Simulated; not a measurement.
# OPa, r2SCAN: a self-consistent calculation at fixed positions

Program: an electronic-structure code (development build), plane waves with its own PAW datasets. The cell is strained, with displaced atoms. It was generated, and needn't be a real material.

## Input

Lengths are in Å, energies in eV and positions fractional. Keys for the starting density, mixing and convergence are left out.

```yaml
crystal:
  lattice:
    - [0.043913, 2.391083, 2.408039]
    - [2.466347, -0.018812, 2.470763]
    - [2.472411, 2.459872, -0.024876]
  atoms:
    - { symbol: O, position: [0.501825, 0.495398, 0.506291] }
    - { symbol: Pa, position: [0.011557, 0.019484, 0.988683] }
kpoints:
  mp_grid: { grid: [6, 6, 6], shift: [0.5, 0.0, 0.0] }
magnetization:
  spin_polarized: false
scf:
  occupations: { method: cold, width: 0.0319 }
  lower_state_search: "off"
hamiltonian:
  pseudopotentials: { kind: paw }
  xc: r2scan
basis:
  ecutwfc: 500
```

## Result

- Free energy: -14228.6391 eV per cell, -7114.3196 eV per atom (its zero depends on the PAW datasets)
- Energy extrapolated to zero smearing: -14228.6390 eV per cell
- Valence electrons: 19
- k-points at the start of the run: 108
- Spin: not polarised

Electrons near each atom are the smooth valence density's integral over a sphere (radii in Å: O 0.95, Pa 1.40). The spheres may overlap, only waves up to 11 Å⁻¹ are summed, and the values aren't ionic charges.

| Atom | Electrons |
|---|---|
| O 1 | 5.79 |
| Pa 2 | 9.95 |

Long-wave Fourier components of the smooth valence density, as the integral over the cell of the density times exp(-iG·r), in electrons:

| h k l | d, Å | Re | Im |
|---|---|---|---|
| 0 0 1 | 2.861 | 0.03 | 0.47 |
| 0 1 0 | 2.851 | -0.01 | -0.64 |
| 1 1 1 | 2.822 | -0.08 | -0.43 |
| 1 0 0 | 2.755 | -0.20 | -0.24 |
| 1 1 0 | 2.450 | 6.74 | -0.53 |
| 0 1 1 | 2.447 | 6.78 | -0.20 |
| 1 0 1 | 2.433 | 6.71 | -0.19 |
| 0 1 -1 | 1.759 | 3.41 | 0.02 |
| 1 2 1 | 1.746 | 3.35 | -0.18 |
| 1 1 2 | 1.744 | 3.35 | -0.20 |
| 1 0 -1 | 1.718 | 3.22 | -0.03 |
| 1 -1 0 | 1.708 | 3.17 | -0.07 |
| 2 1 1 | 1.696 | 3.10 | -0.21 |
| 1 2 0 | 1.495 | -1.60 | -0.16 |

This state isn't known to be the ground state.
